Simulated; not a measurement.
# CsHgCl3, r2SCAN: a self-consistent calculation at fixed positions

Program: an electronic-structure code (development build), plane waves with its own PAW datasets. The cell matches entry 1010121 of the Crystallography Open Database, at 1.009 times its volume per atom.

## Input

Lengths are in Å, energies in eV and positions fractional. Keys for the starting density, mixing and convergence are left out.

```yaml
crystal:
  lattice:
    - [5.455617, 0.0, 0.0]
    - [0.0, 5.455617, 0.0]
    - [0.0, 0.0, 5.455617]
  atoms:
    - { symbol: Cs, position: [0.0, 0.0, 0.0] }
    - { symbol: Hg, position: [0.5, 0.5, 0.5] }
    - { symbol: Cl, position: [0.0, 0.5, 0.5] }
    - { symbol: Cl, position: [0.5, 0.0, 0.5] }
    - { symbol: Cl, position: [0.5, 0.5, 0.0] }
kpoints:
  mp_grid: { grid: [4, 4, 4], shift: [0.5, 0.5, 0.5] }
magnetization:
  spin_polarized: false
scf:
  occupations: { method: fermi_dirac, width: 0.0335 }
  lower_state_search: "off"
hamiltonian:
  pseudopotentials: { kind: paw }
  xc: r2scan
basis:
  ecutwfc: 500
```

## Result

- Free energy: -22771.3489 eV per cell, -4554.2698 eV per atom (its zero depends on the PAW datasets)
- Energy extrapolated to zero smearing: -22771.3489 eV per cell
- Valence electrons: 50
- k-points at the start of the run: 4
- Spin: not polarised

Electrons near each atom are the smooth valence density's integral over a sphere (radii in Å: Cs 1.40, Hg 1.40, Cl 1.28). The spheres may overlap, only waves up to 11 Å⁻¹ are summed, and the values aren't ionic charges.

| Atom | Electrons |
|---|---|
| Cs 1 | 6.67 |
| Hg 2 | 18.32 |
| Cl 3 | 6.18 |
| Cl 4 | 6.18 |
| Cl 5 | 6.18 |

Long-wave Fourier components of the smooth valence density, as its integral over the cell times exp(-iG·r), in electrons:

| h k l | d, Å | Re | Im |
|---|---|---|---|
| 0 0 1 | 5.456 | -16.5 | 0.00 |
| 0 1 0 | 5.456 | -16.5 | 0.00 |
| 1 0 0 | 5.456 | -16.5 | 0.00 |
| 0 1 1 | 3.858 | 14.4 | 0.00 |
| 0 1 -1 | 3.858 | 14.4 | 0.00 |
| 1 0 1 | 3.858 | 14.4 | 0.00 |
| 1 0 -1 | 3.858 | 14.4 | 0.00 |
| 1 1 0 | 3.858 | 14.4 | 0.00 |
| 1 -1 0 | 3.858 | 14.4 | 0.00 |
| 1 1 1 | 3.150 | 1.60 | 0.00 |
| 1 1 -1 | 3.150 | 1.60 | 0.00 |
| 1 -1 1 | 3.150 | 1.60 | 0.00 |
| 1 -1 -1 | 3.150 | 1.60 | 0.00 |
| 0 0 2 | 2.728 | 22.9 | 0.00 |

This state isn't known to be the ground state.
